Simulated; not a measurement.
# BaOs2NiO5, r2SCAN: a self-consistent calculation at fixed positions

Program: an electronic-structure code (development build), plane waves with its own PAW datasets. The cell is a known structure type with other elements put in, then strained and with its atoms displaced. It was generated, and needn't be a real material.

## Input

Lengths are in Å, energies in eV and positions fractional. Keys for the starting density, mixing and convergence are left out.

```yaml
crystal:
  lattice:
    - [-0.03439, 5.4391, -0.002545]
    - [3.463486, -0.022568, 0.127009]
    - [1.527332, 2.710728, -5.344554]
  atoms:
    - { symbol: Ba, position: [0.503138, 0.502369, 0.001781] }
    - { symbol: Os, position: [0.205917, 0.699776, 0.606685] }
    - { symbol: Os, position: [0.795822, 0.293069, 0.401139] }
    - { symbol: Ni, position: [0.004481, 0.995658, 0.997162] }
    - { symbol: O, position: [0.387605, 0.146508, 0.694774] }
    - { symbol: O, position: [0.914022, 0.150324, 0.70004] }
    - { symbol: O, position: [0.611935, 0.835867, 0.296324] }
    - { symbol: O, position: [0.100892, 0.850611, 0.296665] }
    - { symbol: O, position: [0.001365, 0.498731, 0.991983] }
kpoints:
  mp_grid: { grid: [4, 5, 4], shift: [0.5, 0.5, 0.5] }
magnetization:
  spin_polarized: false
scf:
  occupations: { method: fermi_dirac }
  lower_state_search: "off"
hamiltonian:
  pseudopotentials: { kind: paw }
  xc: r2scan
basis:
  ecutwfc: 500
```

## Result

- Free energy: -37440.4446 eV per cell, -4160.0494 eV per atom (its zero depends on the PAW datasets)
- Energy extrapolated to zero smearing: -37440.3550 eV per cell
- Valence electrons: 90
- k-points at the start of the run: 40
- Spin: not polarised

Electrons near each atom are the smooth valence density's integral over a sphere (radii in Å: Ba 1.40, Os 1.40, Ni 1.38, O 0.95). The spheres may overlap, only waves up to 11 Å⁻¹ are summed, and the values aren't ionic charges.

| Atom | Electrons |
|---|---|
| Ba 1 | 7.50 |
| Os 2 | 14.84 |
| Os 3 | 14.69 |
| Ni 4 | 19.21 |
| O 5 | 5.71 |
| O 6 | 5.68 |
| O 7 | 5.69 |
| O 8 | 5.66 |
| O 9 | 5.96 |

Long-wave Fourier components of the smooth valence density, as its integral over the cell times exp(-iG·r), in electrons:

| h k l | d, Å | Re | Im |
|---|---|---|---|
| 0 0 1 | 5.396 | 0.94 | 0.87 |
| 1 0 1 | 4.857 | 24.7 | 0.56 |
| 1 0 0 | 4.856 | 22.7 | -0.83 |
| 0 1 0 | 3.362 | 10.5 | 0.57 |
| 0 1 1 | 3.226 | 10.0 | 0.98 |
| 1 0 2 | 3.001 | -1.85 | 1.69 |
| 1 0 -1 | 3.000 | -0.64 | -1.20 |
| 1 -1 0 | 2.934 | -4.00 | -0.27 |
| 1 1 1 | 2.901 | -4.32 | 0.01 |
| 2 0 1 | 2.719 | 19.6 | -0.63 |
| 0 0 2 | 2.698 | 10.8 | 0.06 |
| 1 -1 1 | 2.646 | 23.3 | -1.25 |
| 1 1 0 | 2.621 | 24.1 | -0.69 |
| 0 1 -1 | 2.586 | 3.34 | 0.78 |

This state isn't known to be the ground state.
